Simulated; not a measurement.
# Hf2Ge2Te, BLYP: a self-consistent calculation at fixed positions

Program: an electronic-structure code (development build), plane waves with its own PAW datasets. The cell is a crystal's, with a point defect. It was generated, and needn't be a real material.

## Input

Lengths are in Å, energies in eV and positions fractional. Keys for the starting density, mixing and convergence are left out.

```yaml
crystal:
  lattice:
    - [3.759709, 0.022896, -0.156827]
    - [0.022896, 3.644183, 0.008289]
    - [-0.415784, 0.021976, 9.943747]
  atoms:
    - { symbol: Hf, position: [0.010695, 0.504544, 0.218888] }
    - { symbol: Hf, position: [0.510546, 0.953355, 0.779848] }
    - { symbol: Ge, position: [0.979707, 0.027701, 0.002783] }
    - { symbol: Ge, position: [0.484693, 0.536869, 0.005806] }
    - { symbol: Te, position: [0.466704, 0.018925, 0.364577] }
kpoints:
  mp_grid: { grid: [5, 5, 2], shift: [0.5, 0.0, 0.0] }
magnetization:
  spin_polarized: false
scf:
  occupations: { method: gaussian, width: 0.0406 }
  lower_state_search: "off"
hamiltonian:
  pseudopotentials: { kind: paw }
  xc: blyp
basis:
  ecutwfc: 420
```

## Result

- Free energy: -47097.4007 eV per cell, -9419.4801 eV per atom (its zero depends on the PAW datasets)
- Energy extrapolated to zero smearing: -47097.4002 eV per cell
- Valence electrons: 96
- k-points at the start of the run: 26
- Spin: not polarised

Electrons near each atom are the smooth valence density's integral over a sphere (radii in Å: Hf 1.40, Ge 1.40, Te 1.40). The spheres may overlap, only waves up to 11 Å⁻¹ are summed, and the values aren't ionic charges.

| Atom | Electrons |
|---|---|
| Hf 1 | 23.96 |
| Hf 2 | 23.75 |
| Ge 3 | 13.27 |
| Ge 4 | 13.26 |
| Te 5 | 14.26 |

Long-wave Fourier components of the smooth valence density, as its integral over the cell times exp(-iG·r), in electrons:

| h k l | d, Å | Re | Im |
|---|---|---|---|
| 0 0 1 | 9.918 | 26.4 | -12.1 |
| 0 0 2 | 4.959 | -18.4 | 11.2 |
| 1 0 0 | 3.750 | -10.8 | -1.99 |
| 0 1 0 | 3.644 | 10.0 | 5.42 |
| 1 0 -1 | 3.608 | 11.4 | 31.3 |
| 0 1 1 | 3.426 | -12.7 | 30.9 |
| 0 1 -1 | 3.415 | -1.33 | -25.7 |
| 1 0 1 | 3.414 | 2.67 | -26.9 |
| 0 0 3 | 3.306 | 8.48 | -7.51 |
| 1 0 -2 | 3.119 | 0.13 | 23.2 |
| 0 1 2 | 2.944 | -0.90 | 17.9 |
| 0 1 -2 | 2.929 | 0.08 | -26.5 |
| 1 0 2 | 2.878 | 2.22 | -20.6 |
| 1 1 0 | 2.630 | -21.4 | -4.40 |

This state isn't known to be the ground state.
